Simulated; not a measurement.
# LiF2, BLYP: a self-consistent calculation at fixed positions

Program: an electronic-structure code (development build), plane waves with its own PAW datasets. The system is an isolated atom, molecule or cluster in a periodic box.

## Input

Lengths are in Å, energies in eV and positions fractional. Keys for the starting density, mixing and convergence are left out.

```yaml
crystal:
  lattice:
    - [10.596582, 0.0, 0.0]
    - [0.0, 10.596582, 0.0]
    - [0.0, 0.0, 10.596582]
  atoms:
    - { symbol: Li, position: [0.5, 0.5, 0.5] }
    - { symbol: F, position: [0.648318997, 0.5, 0.602893415] }
    - { symbol: F, position: [0.351681003, 0.5, 0.602893415] }
kpoints:
  mp_grid: { grid: [1, 1, 1], shift: [0.0, 0.0, 0.0] }
magnetization:
  spin_polarized: false
scf:
  occupations: { method: fermi_dirac }
  lower_state_search: "off"
hamiltonian:
  pseudopotentials: { kind: paw }
  xc: blyp
basis:
  ecutwfc: 420
```

## Result

- Free energy: -1824.9543 eV per cell, -608.3181 eV per atom (its zero depends on the PAW datasets)
- Energy extrapolated to zero smearing: -1824.8102 eV per cell
- Valence electrons: 17
- k-points at the start of the run: 1
- Spin: not polarised

Electrons near each atom are the smooth valence density's integral over a sphere (radii in Å: Li 1.40, F 0.96). The spheres may overlap, only waves up to 11 Å⁻¹ are summed, and the values aren't ionic charges.

| Atom | Electrons |
|---|---|
| Li 1 | 2.87 |
| F 2 | 6.46 |
| F 3 | 6.46 |

Long-wave Fourier components of the smooth valence density, as its integral over the cell times exp(-iG·r), in electrons:

| h k l | d, Å | Re | Im |
|---|---|---|---|
| 0 0 1 | 10.597 | -13.7 | 8.68 |
| 0 1 0 | 10.597 | -16.6 | 0.00 |
| 1 0 0 | 10.597 | -10.8 | 0.00 |
| 0 1 1 | 7.493 | 13.3 | -8.45 |
| 0 1 -1 | 7.493 | 13.3 | 8.45 |
| 1 0 1 | 7.493 | 8.84 | -5.06 |
| 1 0 -1 | 7.493 | 8.84 | 5.06 |
| 1 1 0 | 7.493 | 10.5 | 0.00 |
| 1 -1 0 | 7.493 | 10.5 | 0.00 |
| 1 1 1 | 6.118 | -8.63 | 4.93 |
| 1 1 -1 | 6.118 | -8.63 | -4.93 |
| 1 -1 1 | 6.118 | -8.63 | 4.93 |
| 1 -1 -1 | 6.118 | -8.63 | -4.93 |
| 0 0 2 | 5.298 | 5.78 | -12.8 |

This state isn't known to be the ground state.
